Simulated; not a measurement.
# Ge6Sn6, a composed functional: a self-consistent calculation at fixed positions

Program: an electronic-structure code (development build), plane waves with its own PAW datasets. The cell is a known structure type with other elements put in, then strained and with its atoms displaced. It was generated, and needn't be a real material.

## Input

Lengths are in Å, energies in eV and positions fractional. Keys for the starting density, mixing and convergence are left out.

```yaml
crystal:
  lattice:
    - [-0.0098, 3.846568, 0.023425]
    - [8.145874, -1.943774, -0.072278]
    - [1.992048, -0.062966, -9.608987]
  atoms:
    - { symbol: Ge, position: [0.055766, 0.123862, 0.931981] }
    - { symbol: Ge, position: [0.933914, 0.880352, 0.089191] }
    - { symbol: Ge, position: [0.607201, 0.263016, 0.57837] }
    - { symbol: Ge, position: [0.366642, 0.744543, 0.430122] }
    - { symbol: Ge, position: [0.719525, 0.481771, 0.735193] }
    - { symbol: Ge, position: [0.281585, 0.498737, 0.271787] }
    - { symbol: Sn, position: [0.7279, 0.291588, 0.328701] }
    - { symbol: Sn, position: [0.382912, 0.706273, 0.68506] }
    - { symbol: Sn, position: [0.642653, 0.316406, 0.949653] }
    - { symbol: Sn, position: [0.324795, 0.670439, 0.052014] }
    - { symbol: Sn, position: [0.007354, 0.062102, 0.67994] }
    - { symbol: Sn, position: [0.963248, 0.91247, 0.344165] }
kpoints:
  mp_grid: { grid: [5, 3, 2], shift: [0.0, 0.5, 0.0] }
magnetization:
  spin_polarized: false
scf:
  occupations: { method: gaussian, width: 0.0783 }
  lower_state_search: "off"
hamiltonian:
  pseudopotentials: { kind: paw }
  xc: { exchange: r2scan, correlation: pbe }
basis:
  ecutwfc: 500
```

## Result

- Free energy: -62036.5852 eV per cell, -5169.7154 eV per atom (its zero depends on the PAW datasets)
- Energy extrapolated to zero smearing: -62036.5793 eV per cell
- Valence electrons: 168
- k-points at the start of the run: 16
- Spin: not polarised

Electrons near each atom are the smooth valence density's integral over a sphere (radii in Å: Ge 1.40, Sn 1.40). The spheres may overlap, only waves up to 11 Å⁻¹ are summed, and the values aren't ionic charges.

| Atom | Electrons |
|---|---|
| Ge 1 | 13.33 |
| Ge 2 | 13.22 |
| Ge 3 | 13.15 |
| Ge 4 | 13.32 |
| Ge 5 | 13.31 |
| Ge 6 | 13.25 |
| Sn 7 | 12.40 |
| Sn 8 | 12.32 |
| Sn 9 | 12.55 |
| Sn 10 | 12.39 |
| Sn 11 | 12.30 |
| Sn 12 | 12.45 |

Long-wave Fourier components of the smooth valence density, as its integral over the cell times exp(-iG·r), in electrons:

| h k l | d, Å | Re | Im |
|---|---|---|---|
| 0 0 1 | 9.593 | -2.90 | 0.47 |
| 0 1 0 | 7.959 | -4.12 | -0.51 |
| 0 1 1 | 6.877 | 18.8 | -1.90 |
| 0 1 -1 | 5.576 | -13.3 | -2.14 |
| 0 0 2 | 4.797 | -3.09 | 1.26 |
| 0 1 2 | 4.553 | 30.9 | -1.57 |
| 0 2 1 | 3.984 | 33.3 | -4.01 |
| 0 2 0 | 3.980 | -16.9 | 4.35 |
| 0 1 -2 | 3.773 | 4.16 | 0.03 |
| 1 -1 0 | 3.741 | 4.43 | 3.76 |
| 1 0 0 | 3.737 | 0.30 | 3.15 |
| 1 -1 -1 | 3.560 | 3.69 | -2.66 |
| 1 0 1 | 3.527 | 4.05 | -8.33 |
| 0 2 2 | 3.438 | -45.5 | -4.94 |

This state isn't known to be the ground state.
